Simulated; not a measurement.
# Ba2O6TbSb, PBE: a self-consistent calculation at fixed positions

Program: an electronic-structure code (development build), plane waves with its own PAW datasets. The cell is disordered. It was generated, and needn't be a real material.

## Input

Lengths are in Å, energies in eV and positions fractional. Keys for the starting density, mixing and convergence are left out.

```yaml
crystal:
  lattice:
    - [4.743508, 0.416116, -0.714792]
    - [0.990881, 6.414391, 0.791224]
    - [0.144218, 1.304144, 5.78649]
  atoms:
    - { symbol: Ba, position: [0.351693, 0.190727, 0.837217] }
    - { symbol: Ba, position: [0.928387, 0.860144, 0.685004] }
    - { symbol: O, position: [0.220073, 0.241002, 0.26811] }
    - { symbol: O, position: [0.718551, 0.828101, 0.130723] }
    - { symbol: O, position: [0.042838, 0.464252, 0.008616] }
    - { symbol: O, position: [0.940117, 0.023823, 0.027685] }
    - { symbol: O, position: [0.892355, 0.251153, 0.104479] }
    - { symbol: O, position: [0.713236, 0.057816, 0.232347] }
    - { symbol: Tb, position: [0.739331, 0.46783, 0.461966] }
    - { symbol: Sb, position: [0.161849, 0.707139, 0.291238] }
kpoints:
  mp_grid: { grid: [4, 3, 4], shift: [0.0, 0.5, 0.0] }
magnetization:
  spin_polarized: false
scf:
  occupations: { method: fermi_dirac }
  lower_state_search: "off"
hamiltonian:
  pseudopotentials: { kind: paw }
  xc: pbe
basis:
  ecutwfc: 420
```

## Result

- Free energy: -31708.7278 eV per cell, -3170.8728 eV per atom (its zero depends on the PAW datasets)
- Energy extrapolated to zero smearing: -31708.2457 eV per cell
- Valence electrons: 90
- k-points at the start of the run: 26
- Spin: not polarised

Electrons near each atom are the smooth valence density's integral over a sphere (radii in Å: Ba 1.40, O 0.95, Tb 1.40, Sb 1.40). The spheres may overlap, only waves up to 11 Å⁻¹ are summed, and the values aren't ionic charges.

| Atom | Electrons |
|---|---|
| Ba 1 | 7.50 |
| Ba 2 | 7.52 |
| O 3 | 5.42 |
| O 4 | 5.62 |
| O 5 | 5.54 |
| O 6 | 5.67 |
| O 7 | 5.52 |
| O 8 | 5.55 |
| Tb 9 | 17.03 |
| Sb 10 | 13.40 |

Long-wave Fourier components of the smooth valence density, as its integral over the cell times exp(-iG·r), in electrons:

| h k l | d, Å | Re | Im |
|---|---|---|---|
| 0 1 0 | 5.931 | -3.96 | -2.22 |
| 0 0 1 | 5.484 | 1.10 | -23.2 |
| 0 1 1 | 5.068 | 21.2 | -2.95 |
| 1 0 0 | 4.616 | 19.6 | 11.5 |
| 1 1 0 | 4.232 | 1.00 | 4.06 |
| 1 0 -1 | 3.917 | 5.93 | -0.88 |
| 1 1 1 | 3.506 | -6.56 | 4.13 |
| 0 1 -1 | 3.442 | 11.9 | -8.03 |
| 1 -1 -1 | 3.326 | -5.25 | 9.96 |
| 1 -1 0 | 3.246 | -2.45 | -4.58 |
| 1 0 1 | 3.241 | 8.72 | -10.5 |
| 1 1 -1 | 3.214 | -9.38 | 13.1 |
| 0 2 1 | 3.139 | -11.5 | 3.54 |
| 0 2 0 | 2.966 | 0.47 | 1.69 |

This state isn't known to be the ground state.
